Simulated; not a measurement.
# LaTe, a composed functional: a self-consistent calculation at fixed positions

Program: an electronic-structure code (development build), plane waves with its own PAW datasets. The cell matches entry 1538161 of the Crystallography Open Database, at 1.021 times its volume per atom.

## Input

Lengths are in Å, energies in eV and positions fractional. Keys for the starting density, mixing and convergence are left out.

```yaml
crystal:
  lattice:
    - [0.0, 3.23685767, 3.23685767]
    - [3.23685767, 0.0, 3.23685767]
    - [3.23685767, 3.23685767, 0.0]
  atoms:
    - { symbol: La, position: [0.0, 0.0, 0.0] }
    - { symbol: Te, position: [0.5, 0.5, 0.5] }
kpoints:
  mp_grid: { grid: [3, 3, 3], shift: [0, 0, 0] }
magnetization:
  spin_polarized: false
scf:
  occupations: { method: cold, width: 0.0237 }
hamiltonian:
  pseudopotentials: { kind: paw }
  xc:
    exchange: pbe
    correlation: pbe
    exx: { coeff: 0.287, omega: 0.165 }
basis:
  ecutwfc: 420
```

## Result

The hybrid ran on the mesh above. Its free energy and density were then corrected to a 5×5×5 mesh, by adding the change that a PBE run showed between the two meshes.

- Free energy: -13243.8281 eV per cell, -6621.9140 eV per atom (its zero depends on the PAW datasets)
- Valence electrons: 27
- k-points at the start of the run: 4
- Spin: not polarised

Electrons near each atom are the smooth valence density's integral over a sphere (radii in Å: La 1.40, Te 1.40). The spheres may overlap, only waves up to 11 Å⁻¹ are summed, and the values aren't ionic charges.

| Atom | Electrons |
|---|---|
| La 1 | 8.13 |
| Te 2 | 14.27 |

Long-wave Fourier components of the smooth valence density, as its integral over the cell times exp(-iG·r), in electrons:

| h k l | d, Å | Re | Im |
|---|---|---|---|
| 0 1 0 | 3.738 | -5.74 | 0.00 |
| 1 0 0 | 3.738 | -5.74 | 0.00 |
| 1 1 1 | 3.738 | -5.74 | 0.00 |
| 0 0 1 | 3.738 | -5.74 | 0.00 |
| 0 1 1 | 3.237 | 14.4 | 0.00 |
| 1 0 1 | 3.237 | 14.4 | 0.00 |
| 1 1 0 | 3.237 | 14.4 | 0.00 |
| 1 -1 0 | 2.289 | 9.28 | 0.00 |
| 0 1 -1 | 2.289 | 9.28 | 0.00 |
| 1 0 -1 | 2.289 | 9.28 | 0.00 |
| 1 2 1 | 2.289 | 9.28 | 0.00 |
| 2 1 1 | 2.289 | 9.28 | 0.00 |
| 1 1 2 | 2.289 | 9.28 | 0.00 |
| 1 -1 1 | 1.952 | -4.42 | 0.00 |

This state isn't known to be the ground state.
